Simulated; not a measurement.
# Yb2C2N6, r2SCAN: a self-consistent calculation at fixed positions

Program: an electronic-structure code (development build), plane waves with its own PAW datasets. The cell is a known structure type with other elements put in, at an estimated volume. It was generated, and needn't be a real material.

## Input

Lengths are in Å, energies in eV and positions fractional. Keys for the starting density, mixing and convergence are left out.

```yaml
crystal:
  lattice:
    - [2.49523128, 4.32186253, 0.0]
    - [-2.49523128, 4.32186253, 0.0]
    - [-2.49523128, 1.44061783, 5.83524197]
  atoms:
    - { symbol: Yb, position: [0.0, 0.0, 0.0] }
    - { symbol: Yb, position: [0.5, 0.0, 0.5] }
    - { symbol: C, position: [0.25, 0.5, 0.75] }
    - { symbol: C, position: [0.75, 0.5, 0.25] }
    - { symbol: "N", position: [0.5028, 0.2472, 0.75] }
    - { symbol: "N", position: [0.25, 0.7528, 0.75] }
    - { symbol: "N", position: [0.9972, 0.5, 0.75] }
    - { symbol: "N", position: [0.4972, 0.7528, 0.25] }
    - { symbol: "N", position: [0.75, 0.2472, 0.25] }
    - { symbol: "N", position: [0.0028, 0.5, 0.25] }
kpoints:
  mp_grid: { grid: [4, 5, 3], shift: [0.5, 0.0, 0.5] }
magnetization:
  spin_polarized: false
scf:
  occupations: { method: fermi_dirac }
  lower_state_search: standard
hamiltonian:
  pseudopotentials: { kind: paw }
  xc: r2scan
basis:
  ecutwfc: 500
```

## Result

- Free energy: -30423.9017 eV per cell, -3042.3902 eV per atom (its zero depends on the PAW datasets)
- Energy extrapolated to zero smearing: -30423.7003 eV per cell
- Valence electrons: 86
- k-points at the start of the run: 30
- Spin: not polarised

Electrons near each atom are the smooth valence density's integral over a sphere (radii in Å: Yb 1.40, C 1.06, N 1.02). The spheres may overlap, only waves up to 11 Å⁻¹ are summed, and the values aren't ionic charges.

| Atom | Electrons |
|---|---|
| Yb 1 | 21.97 |
| Yb 2 | 21.97 |
| C 3 | 6.07 |
| C 4 | 6.07 |
| N 5 | 5.24 |
| N 6 | 5.24 |
| N 7 | 5.24 |
| N 8 | 5.24 |
| N 9 | 5.24 |
| N 10 | 5.24 |

Long-wave Fourier components of the smooth valence density, as its integral over the cell times exp(-iG·r), in electrons:

| h k l | d, Å | Re | Im |
|---|---|---|---|
| 0 1 0 | 3.875 | 24.1 | 0.00 |
| 1 0 -1 | 3.875 | 24.1 | 0.00 |
| 1 1 1 | 3.875 | 24.1 | 0.00 |
| 1 0 1 | 3.075 | 44.2 | 0.00 |
| 1 1 -1 | 3.075 | 44.2 | 0.00 |
| 0 1 2 | 3.075 | 44.2 | 0.00 |
| 0 0 2 | 2.918 | 8.00 | 0.00 |
| 1 2 1 | 2.495 | 26.4 | 0.00 |
| 1 -1 -1 | 2.495 | 26.4 | 0.00 |
| 2 1 0 | 2.495 | 26.4 | 0.00 |
| 1 2 0 | 2.294 | 10.8 | 0.00 |
| 1 2 2 | 2.294 | -10.8 | 0.00 |
| 2 1 1 | 2.294 | 10.8 | 0.00 |
| 1 -1 0 | 2.294 | -10.8 | 0.00 |

This state isn't known to be the ground state.
